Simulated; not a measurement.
# Fe6Ga6Mg, r2SCAN: a self-consistent calculation at fixed positions

Program: an electronic-structure code (development build), plane waves with its own PAW datasets. The cell is a known structure type with other elements put in, then strained and with its atoms displaced. It was generated, and needn't be a real material.

## Input

Lengths are in Å, energies in eV and positions fractional. Keys for the starting density, mixing and convergence are left out.

```yaml
crystal:
  lattice:
    - [2.607471, 4.509675, 0.01982]
    - [-2.624046, 4.519245, -0.00885]
    - [0.045521, 0.010055, 8.326773]
  atoms:
    - { symbol: Fe, position: [0.491886, 0.521948, 0.251494] }
    - { symbol: Fe, position: [0.534737, 0.969608, 0.231101] }
    - { symbol: Fe, position: [0.966301, 0.52452, 0.256788] }
    - { symbol: Fe, position: [0.001851, 0.485966, 0.759606] }
    - { symbol: Fe, position: [0.491985, 0.014336, 0.753908] }
    - { symbol: Fe, position: [0.521921, 0.488096, 0.749649] }
    - { symbol: Ga, position: [0.335143, 0.333542, 0.008902] }
    - { symbol: Ga, position: [0.659915, 0.662532, 0.005546] }
    - { symbol: Mg, position: [0.019234, 0.994756, 0.992271] }
    - { symbol: Ga, position: [0.022831, 0.965725, 0.334706] }
    - { symbol: Ga, position: [0.008143, 0.989093, 0.663205] }
    - { symbol: Ga, position: [0.35202, 0.319368, 0.499668] }
    - { symbol: Ga, position: [0.645068, 0.675634, 0.487134] }
kpoints:
  mp_grid: { grid: [4, 4, 2], shift: [0.5, 0.5, 0.5] }
magnetization:
  spin_polarized: false
scf:
  occupations: { method: fermi_dirac, width: 0.0944 }
  lower_state_search: "off"
hamiltonian:
  pseudopotentials: { kind: paw }
  xc: r2scan
basis:
  ecutwfc: 500
```

## Result

- Free energy: -51577.9334 eV per cell, -3967.5333 eV per atom (its zero depends on the PAW datasets)
- Energy extrapolated to zero smearing: -51577.5846 eV per cell
- Valence electrons: 184
- k-points at the start of the run: 16
- Spin: not polarised

Electrons near each atom are the smooth valence density's integral over a sphere (radii in Å: Fe 1.40, Ga 1.40, Mg 1.40). The spheres may overlap, only waves up to 11 Å⁻¹ are summed, and the values aren't ionic charges.

| Atom | Electrons |
|---|---|
| Fe 1 | 15.88 |
| Fe 2 | 15.89 |
| Fe 3 | 15.87 |
| Fe 4 | 15.67 |
| Fe 5 | 15.69 |
| Fe 6 | 15.72 |
| Ga 7 | 12.20 |
| Ga 8 | 12.31 |
| Mg 9 | 8.76 |
| Ga 10 | 12.02 |
| Ga 11 | 11.97 |
| Ga 12 | 12.02 |
| Ga 13 | 12.18 |

Long-wave Fourier components of the smooth valence density, as its integral over the cell times exp(-iG·r), in electrons:

| h k l | d, Å | Re | Im |
|---|---|---|---|
| 0 0 1 | 8.326 | -0.94 | -1.67 |
| 0 1 0 | 4.534 | -18.2 | 6.20 |
| 1 0 0 | 4.519 | -21.9 | 2.77 |
| 1 1 0 | 4.514 | -17.3 | -3.26 |
| 0 0 2 | 4.163 | -39.5 | 0.94 |
| 0 1 -1 | 3.996 | -13.9 | -2.57 |
| 1 0 1 | 3.990 | 1.07 | 1.68 |
| 1 1 1 | 3.973 | -5.61 | -0.08 |
| 0 1 1 | 3.968 | 9.01 | 0.40 |
| 1 1 -1 | 3.965 | -5.05 | -2.32 |
| 1 0 -1 | 3.954 | -6.12 | -1.20 |
| 0 1 -2 | 3.079 | 6.80 | 0.17 |
| 1 0 2 | 3.078 | 0.38 | -0.69 |
| 1 1 2 | 3.064 | 5.80 | 1.80 |

This state isn't known to be the ground state.
